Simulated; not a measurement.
# NbGa, a composed functional: a self-consistent calculation at fixed positions

Program: an electronic-structure code (development build), plane waves with its own PAW datasets. The cell is a known structure type with other elements put in, at an estimated volume. It was generated, and needn't be a real material.

## Input

Lengths are in Å, energies in eV and positions fractional. Keys for the starting density, mixing and convergence are left out.

```yaml
crystal:
  lattice:
    - [0.0, 2.551488, 2.551488]
    - [2.551488, 0.0, 2.551488]
    - [2.551488, 2.551488, 0.0]
  atoms:
    - { symbol: Nb, position: [0.0, 0.0, 0.0] }
    - { symbol: Ga, position: [0.5, 0.5, 0.5] }
kpoints:
  mp_grid: { grid: [4, 4, 4], shift: [0, 0, 0] }
magnetization:
  spin_polarized: false
scf:
  occupations: { method: gaussian, width: 0.1494 }
hamiltonian:
  pseudopotentials: { kind: paw }
  xc:
    exchange: pbe
    correlation: pbe
    exx: { coeff: 0.395, omega: 0.117 }
basis:
  ecutwfc: 420
```

## Result

The hybrid ran on the mesh above. Its free energy and density were then corrected to a 6×6×6 mesh, by adding the change that a PBE run showed between the two meshes.

- Free energy: -8339.2501 eV per cell, -4169.6250 eV per atom (its zero depends on the PAW datasets)
- Valence electrons: 26
- k-points at the start of the run: 8
- Spin: not polarised

Electrons near each atom are the smooth valence density's integral over a sphere (radii in Å: Nb 1.40, Ga 1.40). The spheres may overlap, only waves up to 11 Å⁻¹ are summed, and the values aren't ionic charges.

| Atom | Electrons |
|---|---|
| Nb 1 | 11.40 |
| Ga 2 | 12.68 |

Long-wave Fourier components of the smooth valence density, as its integral over the cell times exp(-iG·r), in electrons:

| h k l | d, Å | Re | Im |
|---|---|---|---|
| 0 0 1 | 2.946 | -2.47 | 0.00 |
| 0 1 0 | 2.946 | -2.47 | 0.00 |
| 1 0 0 | 2.946 | -2.47 | 0.00 |
| 1 1 1 | 2.946 | -2.47 | 0.00 |
| 0 1 1 | 2.551 | 13.7 | 0.00 |
| 1 0 1 | 2.551 | 13.7 | 0.00 |
| 1 1 0 | 2.551 | 13.7 | 0.00 |
| 1 2 1 | 1.804 | 9.34 | 0.00 |
| 2 1 1 | 1.804 | 9.34 | 0.00 |
| 0 1 -1 | 1.804 | 9.34 | 0.00 |
| 1 0 -1 | 1.804 | 9.34 | 0.00 |
| 1 1 2 | 1.804 | 9.34 | 0.00 |
| 1 -1 0 | 1.804 | 9.34 | 0.00 |
| 0 1 2 | 1.539 | -3.50 | 0.00 |

This state isn't known to be the ground state.
